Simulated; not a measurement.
# OsMn3N, a composed functional: a self-consistent calculation at fixed positions

Program: an electronic-structure code (development build), plane waves with its own PAW datasets. The cell is a known structure type with other elements put in, then strained and with its atoms displaced. It was generated, and needn't be a real material.

## Input

Lengths are in Å, energies in eV and positions fractional. Keys for the starting density, mixing and convergence are left out.

```yaml
crystal:
  lattice:
    - [3.838021, 7.6e-05, 0.001934]
    - [7.6e-05, 3.80975, 0.002121]
    - [0.001934, 0.002121, 3.84239]
  atoms:
    - { symbol: Os, position: [0.039285, 0.022874, 0.002819] }
    - { symbol: Mn, position: [0.986735, 0.512172, 0.497197] }
    - { symbol: Mn, position: [0.51024, 0.048329, 0.515444] }
    - { symbol: Mn, position: [0.475468, 0.48431, 0.020043] }
    - { symbol: "N", position: [0.495545, 0.491114, 0.495393] }
kpoints:
  mp_grid: { grid: [5, 5, 5], shift: [0.0, 0.0, 0.5] }
magnetization:
  spin_polarized: false
scf:
  occupations: { method: fermi_dirac }
  lower_state_search: "off"
hamiltonian:
  pseudopotentials: { kind: paw }
  xc:
    exchange: { pbe: { weight: 1.0, kappa: 0.564, mu: 0.2784 } }
    correlation: lyp
basis:
  ecutwfc: 420
```

## Result

- Free energy: -23568.0286 eV per cell, -4713.6057 eV per atom (its zero depends on the PAW datasets)
- Energy extrapolated to zero smearing: -23567.9228 eV per cell
- Valence electrons: 66
- k-points at the start of the run: 63
- Spin: not polarised

Electrons near each atom are the smooth valence density's integral over a sphere (radii in Å: Os 1.40, Mn 1.40, N 1.02). The spheres may overlap, only waves up to 11 Å⁻¹ are summed, and the values aren't ionic charges.

| Atom | Electrons |
|---|---|
| Os 1 | 14.88 |
| Mn 2 | 15.30 |
| Mn 3 | 15.63 |
| Mn 4 | 15.44 |
| N 5 | 5.41 |

Long-wave Fourier components of the smooth valence density, as its integral over the cell times exp(-iG·r), in electrons:

| h k l | d, Å | Re | Im |
|---|---|---|---|
| 0 0 1 | 3.842 | -4.56 | -0.87 |
| 1 0 0 | 3.838 | -4.72 | -2.93 |
| 0 1 0 | 3.810 | -5.08 | -5.66 |
| 1 0 1 | 2.717 | 1.02 | -4.82 |
| 1 0 -1 | 2.714 | 1.57 | -4.93 |
| 0 1 1 | 2.707 | 2.03 | 2.50 |
| 1 1 0 | 2.704 | 1.10 | 3.09 |
| 0 1 -1 | 2.704 | 1.71 | -2.04 |
| 1 -1 0 | 2.704 | 1.70 | -4.29 |
| 1 1 1 | 2.213 | 26.9 | -5.18 |
| 1 -1 -1 | 2.211 | 27.6 | 5.06 |
| 1 -1 1 | 2.211 | 28.0 | 1.34 |
| 1 1 -1 | 2.210 | 27.0 | -1.60 |
| 0 0 2 | 1.921 | 27.8 | -2.98 |

This state isn't known to be the ground state.
